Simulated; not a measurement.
# Si4La2, PBE with spin-orbit coupling: a self-consistent calculation at fixed positions

Program: an electronic-structure code (development build), plane waves with its own PAW datasets. The cell is strained, with displaced atoms. It was generated, and needn't be a real material.

## Input

Lengths are in Å, energies in eV and positions fractional. Keys for the starting density, mixing and convergence are left out.

```yaml
crystal:
  lattice:
    - [-0.019356, 4.238179, 0.006436]
    - [4.224516, -0.019356, 0.036384]
    - [2.04415, 2.099075, -6.841443]
  atoms:
    - { symbol: Si, position: [0.442692, 0.387519, 0.159643] }
    - { symbol: Si, position: [0.137138, 0.714462, 0.681008] }
    - { symbol: Si, position: [0.330376, 0.852434, 0.339473] }
    - { symbol: Si, position: [0.559973, 0.561313, 0.829412] }
    - { symbol: La, position: [0.02137, 0.980334, 0.983158] }
    - { symbol: La, position: [0.715187, 0.229029, 0.494557] }
kpoints:
  mp_grid: { grid: [5, 5, 3], shift: [0.5, 0.0, 0.5] }
magnetization:
  noncollinear: true
  spin_orbit: true
scf:
  occupations: { method: fermi_dirac, width: 0.0296 }
hamiltonian:
  pseudopotentials: { kind: paw_fr }
  xc: pbe
basis:
  ecutwfc: 420
```

## Result

- Free energy: -15057.1208 eV per cell, -2509.5201 eV per atom (its zero depends on the PAW datasets)
- Energy extrapolated to zero smearing: -15057.1155 eV per cell
- Valence electrons: 38
- k-points at the start of the run: 38
- Spin: spinor wavefunctions, with every site's spin moment under 0.01 μB

Electrons near each atom are the smooth valence density's integral over a sphere (radii in Å: Si 1.40, La 1.40). The spheres may overlap, only waves up to 11 Å⁻¹ are summed, and the values aren't ionic charges.

| Atom | Electrons |
|---|---|
| Si 1 | 3.60 |
| Si 2 | 3.69 |
| Si 3 | 3.57 |
| Si 4 | 3.67 |
| La 5 | 8.35 |
| La 6 | 8.33 |

Long-wave Fourier components of the smooth valence density, as its integral over the cell times exp(-iG·r), in electrons:

| h k l | d, Å | Re | Im |
|---|---|---|---|
| 0 0 1 | 6.862 | 0.16 | 0.95 |
| 0 1 0 | 4.057 | 4.25 | -2.26 |
| 1 0 0 | 4.053 | 1.29 | 1.86 |
| 1 0 1 | 4.046 | 4.37 | -2.56 |
| 0 1 1 | 4.018 | 0.49 | 3.55 |
| 0 0 2 | 3.431 | 6.60 | 1.53 |
| 0 1 -1 | 3.130 | 3.85 | 4.18 |
| 1 0 -1 | 3.114 | 4.54 | -5.45 |
| 1 0 2 | 3.104 | 3.32 | 4.28 |
| 0 1 2 | 3.077 | 4.47 | -3.00 |
| 1 -1 0 | 3.006 | -0.05 | -2.48 |
| 1 1 1 | 2.978 | 0.28 | -0.28 |
| 1 -1 1 | 2.763 | 8.32 | 0.07 |
| 1 1 0 | 2.746 | 8.32 | 1.17 |

This state isn't known to be the ground state.
